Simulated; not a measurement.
# P2Ni2Y, a composed functional: a self-consistent calculation at fixed positions

Program: an electronic-structure code (development build), plane waves with its own PAW datasets. The cell is strained, with displaced atoms. It was generated, and needn't be a real material.

## Input

Lengths are in Å, energies in eV and positions fractional. Keys for the starting density, mixing and convergence are left out.

```yaml
crystal:
  lattice:
    - [-0.01464, 3.890282, -0.017532]
    - [3.947749, -0.01464, 0.007063]
    - [1.958014, 1.95902, -4.709973]
  atoms:
    - { symbol: P, position: [0.37501, 0.375805, 0.246647], spin: 0.0 }
    - { symbol: P, position: [0.62281, 0.6241, 0.760342], spin: 0.0 }
    - { symbol: Ni, position: [0.733738, 0.250093, 0.50107], spin: 2.0 }
    - { symbol: Ni, position: [0.252943, 0.75323, 0.493631], spin: 2.0 }
    - { symbol: "Y", position: [0.99516, 0.988327, 0.007882], spin: 0.0 }
kpoints:
  mp_grid: { grid: [3, 3, 2], shift: [0, 0, 0] }
magnetization:
  spin_polarized: true
scf:
  occupations: { method: fermi_dirac }
hamiltonian:
  pseudopotentials: { kind: paw }
  xc:
    exchange: hjs_pbesol
    correlation: pbesol
    exx: { coeff: 0.16, omega: 0.244 }
basis:
  ecutwfc: 420
```

## Result

The hybrid ran on the mesh above. Its free energy and density were then corrected to a 5×5×4 mesh, by adding the change that a PBEsol run showed between the two meshes.

- Free energy: -16918.4783 eV per cell, -3383.6957 eV per atom (its zero depends on the PAW datasets)
- Valence electrons: 57
- k-points at the start of the run: 10
- Spin: collinear, with every site's spin moment under 0.01 μB

Electrons near each atom are the smooth valence density's integral over a sphere (radii in Å: P 1.39, Ni 1.38, Y 1.40). The spheres may overlap, only waves up to 11 Å⁻¹ are summed, and the values aren't ionic charges.

| Atom | Electrons |
|---|---|
| P 1 | 4.98 |
| P 2 | 4.91 |
| Ni 3 | 18.13 |
| Ni 4 | 18.13 |
| Y 5 | 8.91 |

Long-wave Fourier components of the smooth valence density, as its integral over the cell times exp(-iG·r), in electrons:

| h k l | d, Å | Re | Im |
|---|---|---|---|
| 0 0 1 | 4.705 | -23.9 | -0.93 |
| 0 1 0 | 3.645 | 3.15 | 0.48 |
| 0 1 1 | 3.636 | 3.16 | 0.24 |
| 1 0 1 | 3.606 | 3.85 | -0.01 |
| 1 0 0 | 3.584 | 1.06 | 0.10 |
| 1 -1 0 | 2.781 | -18.7 | -1.57 |
| 1 1 1 | 2.761 | -18.7 | -1.06 |
| 0 1 -1 | 2.460 | 4.51 | 0.55 |
| 1 0 2 | 2.452 | 4.92 | -0.35 |
| 0 1 2 | 2.451 | 4.35 | -0.18 |
| 1 0 -1 | 2.431 | 7.23 | 0.40 |
| 1 -1 1 | 2.404 | 28.0 | 1.32 |
| 1 1 2 | 2.385 | 27.9 | 1.58 |
| 1 -1 -1 | 2.385 | 27.8 | 0.88 |

This state isn't known to be the ground state.
